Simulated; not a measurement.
# O8S4, PBE: a self-consistent calculation at fixed positions

Program: an electronic-structure code (development build), plane waves with its own PAW datasets. The cell is a known structure type with other elements put in, at an estimated volume. It was generated, and needn't be a real material.

## Input

Lengths are in Å, energies in eV and positions fractional. Keys for the starting density, mixing and convergence are left out.

```yaml
crystal:
  lattice:
    - [4.843977, 0.0, 0.0]
    - [0.0, 4.269255, 0.0]
    - [0.0, 0.0, 7.192049]
  atoms:
    - { symbol: O, position: [0.247, 0.152, 0.841] }
    - { symbol: O, position: [0.753, 0.848, 0.341] }
    - { symbol: O, position: [0.753, 0.152, 0.841] }
    - { symbol: O, position: [0.247, 0.848, 0.341] }
    - { symbol: O, position: [0.5, 0.62, 0.961] }
    - { symbol: O, position: [0.5, 0.38, 0.461] }
    - { symbol: O, position: [0.0, 0.746, 0.672] }
    - { symbol: O, position: [0.0, 0.254, 0.172] }
    - { symbol: S, position: [0.5, 0.2516, 0.0] }
    - { symbol: S, position: [0.5, 0.7484, 0.5] }
    - { symbol: S, position: [0.0, 0.1219, 0.3748] }
    - { symbol: S, position: [0.0, 0.8781, 0.8748] }
kpoints:
  mp_grid: { grid: [4, 4, 3], shift: [0.0, 0.0, 0.0] }
magnetization:
  spin_polarized: false
scf:
  occupations: { method: gaussian, width: 0.0541 }
  lower_state_search: "off"
hamiltonian:
  pseudopotentials: { kind: paw }
  xc: pbe
basis:
  ecutwfc: 420
```

## Result

- Free energy: -8136.3121 eV per cell, -678.0260 eV per atom (its zero depends on the PAW datasets)
- Energy extrapolated to zero smearing: -8136.3121 eV per cell
- Valence electrons: 72
- k-points at the start of the run: 18
- Spin: not polarised

Electrons near each atom are the smooth valence density's integral over a sphere (radii in Å: O 0.95, S 1.32). The spheres may overlap, only waves up to 11 Å⁻¹ are summed, and the values aren't ionic charges.

| Atom | Electrons |
|---|---|
| O 1 | 5.79 |
| O 2 | 5.79 |
| O 3 | 5.79 |
| O 4 | 5.79 |
| O 5 | 5.70 |
| O 6 | 5.70 |
| O 7 | 5.75 |
| O 8 | 5.75 |
| S 9 | 6.43 |
| S 10 | 6.43 |
| S 11 | 6.77 |
| S 12 | 6.77 |

Long-wave Fourier components of the smooth valence density, as the integral over the cell of the density times exp(-iG·r), in electrons:

| h k l | d, Å | Re | Im |
|---|---|---|---|
| 1 0 0 | 4.844 | 0.43 | 0.00 |
| 0 1 0 | 4.269 | 9.03 | 0.00 |
| 0 1 1 | 3.671 | -0.01 | -9.63 |
| 0 1 -1 | 3.671 | 0.01 | -9.63 |
| 0 0 2 | 3.596 | 1.09 | 19.6 |
| 1 1 0 | 3.203 | 10.2 | 0.00 |
| 1 -1 0 | 3.203 | 10.2 | 0.00 |
| 1 1 1 | 2.926 | -8.06 | -3.32 |
| 1 1 -1 | 2.926 | 8.06 | -3.32 |
| 1 -1 1 | 2.926 | 8.06 | 3.32 |
| 1 -1 -1 | 2.926 | -8.06 | 3.32 |
| 1 0 2 | 2.887 | -16.6 | -6.39 |
| 1 0 -2 | 2.887 | -16.6 | 6.39 |
| 0 1 2 | 2.750 | -9.13 | 8.62 |

This state isn't known to be the ground state.
